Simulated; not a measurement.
# I15Au4PdLi4, r2SCAN: a self-consistent calculation at fixed positions

Program: an electronic-structure code (development build), plane waves with its own PAW datasets. The cell is a crystal's, with a point defect. It was generated, and needn't be a real material.

## Input

Lengths are in Å, energies in eV and positions fractional. Keys for the starting density, mixing and convergence are left out.

```yaml
crystal:
  lattice:
    - [11.334753, 0.171141, 5.988136]
    - [0.144472, 8.535398, -0.026904]
    - [-3.697898, -0.080528, 6.010254]
  atoms:
    - { symbol: I, position: [0.111009, 0.505066, 0.317817] }
    - { symbol: I, position: [0.091152, 0.963962, 0.309297] }
    - { symbol: I, position: [0.392573, 0.23083, 0.220282] }
    - { symbol: I, position: [0.37641, 0.748369, 0.196701] }
    - { symbol: I, position: [0.88369, 0.995766, 0.695906] }
    - { symbol: I, position: [0.878083, 0.474581, 0.656432] }
    - { symbol: I, position: [0.643686, 0.25593, 0.837374] }
    - { symbol: I, position: [0.597575, 0.710932, 0.838213] }
    - { symbol: Au, position: [0.994, 0.994642, 0.03829] }
    - { symbol: Au, position: [0.00367, 0.542222, 0.043856] }
    - { symbol: Au, position: [0.491525, 0.242753, 0.517587] }
    - { symbol: Au, position: [0.515183, 0.751439, 0.47171] }
    - { symbol: I, position: [0.144371, 0.178162, 0.801868] }
    - { symbol: I, position: [0.158582, 0.636441, 0.827891] }
    - { symbol: I, position: [0.392933, 0.427163, 0.654263] }
    - { symbol: I, position: [0.350171, 0.919188, 0.66104] }
    - { symbol: I, position: [0.862562, 0.308812, 0.153595] }
    - { symbol: Pd, position: [0.863289, 0.829285, 0.148146] }
    - { symbol: I, position: [0.62563, 0.083682, 0.323819] }
    - { symbol: I, position: [0.638587, 0.588685, 0.338593] }
    - { symbol: Li, position: [0.013269, 0.262782, 0.467294] }
    - { symbol: Li, position: [0.975489, 0.77891, 0.47192] }
    - { symbol: Li, position: [0.517956, 0.004365, 0.023894] }
    - { symbol: Li, position: [0.5006, 0.520642, 0.99573] }
kpoints:
  mp_grid: { grid: [2, 2, 3], shift: [0.5, 0.0, 0.5] }
magnetization:
  spin_polarized: false
scf:
  occupations: { method: fermi_dirac, width: 0.0283 }
  lower_state_search: "off"
hamiltonian:
  pseudopotentials: { kind: paw }
  xc: r2scan
total_charge: 2
basis:
  ecutwfc: 500
```

## Result

- Free energy: -173395.4707 eV per cell, -7224.8113 eV per atom (its zero depends on the PAW datasets)
- Energy extrapolated to zero smearing: -173395.4419 eV per cell
- Valence electrons: 359
- k-points at the start of the run: 6
- Spin: not polarised

Electrons near each atom are the smooth valence density's integral over a sphere (radii in Å: I 1.40, Au 1.40, Pd 1.40, Li 1.40). The spheres may overlap, only waves up to 11 Å⁻¹ are summed, and the values aren't ionic charges.

| Atom | Electrons |
|---|---|
| I 1 | 15.23 |
| I 2 | 15.39 |
| I 3 | 15.19 |
| I 4 | 15.08 |
| I 5 | 15.04 |
| I 6 | 14.97 |
| I 7 | 15.00 |
| I 8 | 15.09 |
| Au 9 | 18.17 |
| Au 10 | 17.88 |
| Au 11 | 18.30 |
| Au 12 | 18.05 |
| I 13 | 14.94 |
| I 14 | 14.96 |
| I 15 | 15.35 |
| I 16 | 14.96 |
| I 17 | 14.98 |
| Pd 18 | 17.06 |
| I 19 | 15.11 |
| I 20 | 15.23 |
| Li 21 | 2.57 |
| Li 22 | 2.63 |
| Li 23 | 2.55 |
| Li 24 | 2.74 |

Long-wave Fourier components of the smooth valence density, as its integral over the cell times exp(-iG·r), in electrons:

| h k l | d, Å | Re | Im |
|---|---|---|---|
| 1 0 0 | 12.789 | -1.12 | 4.77 |
| 0 1 0 | 8.532 | -2.15 | 6.13 |
| 1 1 0 | 7.182 | 10.5 | 5.28 |
| 0 0 1 | 7.040 | -3.22 | -14.4 |
| 1 -1 0 | 7.016 | 0.47 | -2.67 |
| 2 0 0 | 6.394 | 74.4 | 3.03 |
| 1 0 -1 | 6.344 | 51.4 | 15.5 |
| 1 0 1 | 6.005 | 66.6 | 0.29 |
| 0 1 -1 | 5.488 | -10.5 | 15.4 |
| 0 1 1 | 5.374 | 14.9 | -0.63 |
| 2 1 0 | 5.180 | 6.78 | 17.1 |
| 1 1 -1 | 5.170 | -0.58 | -0.44 |
| 2 -1 0 | 5.056 | -1.89 | 6.69 |
| 1 -1 -1 | 5.015 | 0.92 | -0.28 |

This state isn't known to be the ground state.
